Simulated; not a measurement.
# F6LaYCs2, PBE: a self-consistent calculation at fixed positions

Program: an electronic-structure code (development build), plane waves with its own PAW datasets. The cell is a known structure type with other elements put in, then strained and with its atoms displaced. It was generated, and needn't be a real material.

## Input

Lengths are in Å, energies in eV and positions fractional. Keys for the starting density, mixing and convergence are left out.

```yaml
crystal:
  lattice:
    - [-0.120085, 4.76639, 4.571337]
    - [4.532619, 0.047543, 4.40371]
    - [4.584697, 4.65084, -0.004534]
  atoms:
    - { symbol: F, position: [0.751834, 0.265039, 0.227391] }
    - { symbol: F, position: [0.241896, 0.726993, 0.237053] }
    - { symbol: F, position: [0.264239, 0.747402, 0.743686] }
    - { symbol: F, position: [0.772031, 0.207359, 0.7846] }
    - { symbol: F, position: [0.227789, 0.267699, 0.755621] }
    - { symbol: F, position: [0.744308, 0.743976, 0.252147] }
    - { symbol: La, position: [0.486324, 0.470307, 0.522068] }
    - { symbol: "Y", position: [0.995032, 0.983171, 0.017554] }
    - { symbol: Cs, position: [0.242658, 0.275943, 0.256109] }
    - { symbol: Cs, position: [0.769649, 0.736145, 0.724351] }
kpoints:
  mp_grid: { grid: [4, 4, 4], shift: [0.5, 0.0, 0.0] }
magnetization:
  spin_polarized: false
scf:
  occupations: { method: cold, width: 0.0177 }
  lower_state_search: "off"
hamiltonian:
  pseudopotentials: { kind: paw }
  xc: pbe
basis:
  ecutwfc: 420
```

## Result

- Free energy: -26302.8457 eV per cell, -2630.2846 eV per atom (its zero depends on the PAW datasets)
- Energy extrapolated to zero smearing: -26302.8456 eV per cell
- Valence electrons: 82
- k-points at the start of the run: 32
- Spin: not polarised

Electrons near each atom are the smooth valence density's integral over a sphere (radii in Å: F 0.96, La 1.40, Y 1.40, Cs 1.40). The spheres may overlap, only waves up to 11 Å⁻¹ are summed, and the values aren't ionic charges.

| Atom | Electrons |
|---|---|
| F 1 | 6.72 |
| F 2 | 6.72 |
| F 3 | 6.72 |
| F 4 | 6.72 |
| F 5 | 6.77 |
| F 6 | 6.73 |
| La 7 | 8.46 |
| Y 8 | 9.08 |
| Cs 9 | 6.73 |
| Cs 10 | 6.72 |

Long-wave Fourier components of the smooth valence density, as its integral over the cell times exp(-iG·r), in electrons:

| h k l | d, Å | Re | Im |
|---|---|---|---|
| 1 0 0 | 5.463 | 3.04 | -0.38 |
| 0 0 1 | 5.284 | 2.18 | -0.02 |
| 1 1 1 | 5.274 | 4.73 | -0.59 |
| 0 1 0 | 5.199 | -1.66 | -0.24 |
| 1 0 1 | 4.682 | 16.7 | 1.49 |
| 0 1 1 | 4.616 | 16.4 | 0.38 |
| 1 1 0 | 4.485 | 15.9 | 3.94 |
| 1 -1 0 | 3.310 | 6.39 | 3.44 |
| 2 1 1 | 3.297 | 6.63 | -1.43 |
| 1 0 -1 | 3.279 | 6.04 | 1.83 |
| 1 1 2 | 3.265 | 6.35 | -1.49 |
| 0 1 -1 | 3.184 | 5.55 | -2.35 |
| 1 2 1 | 3.158 | 4.23 | 5.69 |
| 2 0 1 | 2.858 | -3.03 | 0.39 |

This state isn't known to be the ground state.
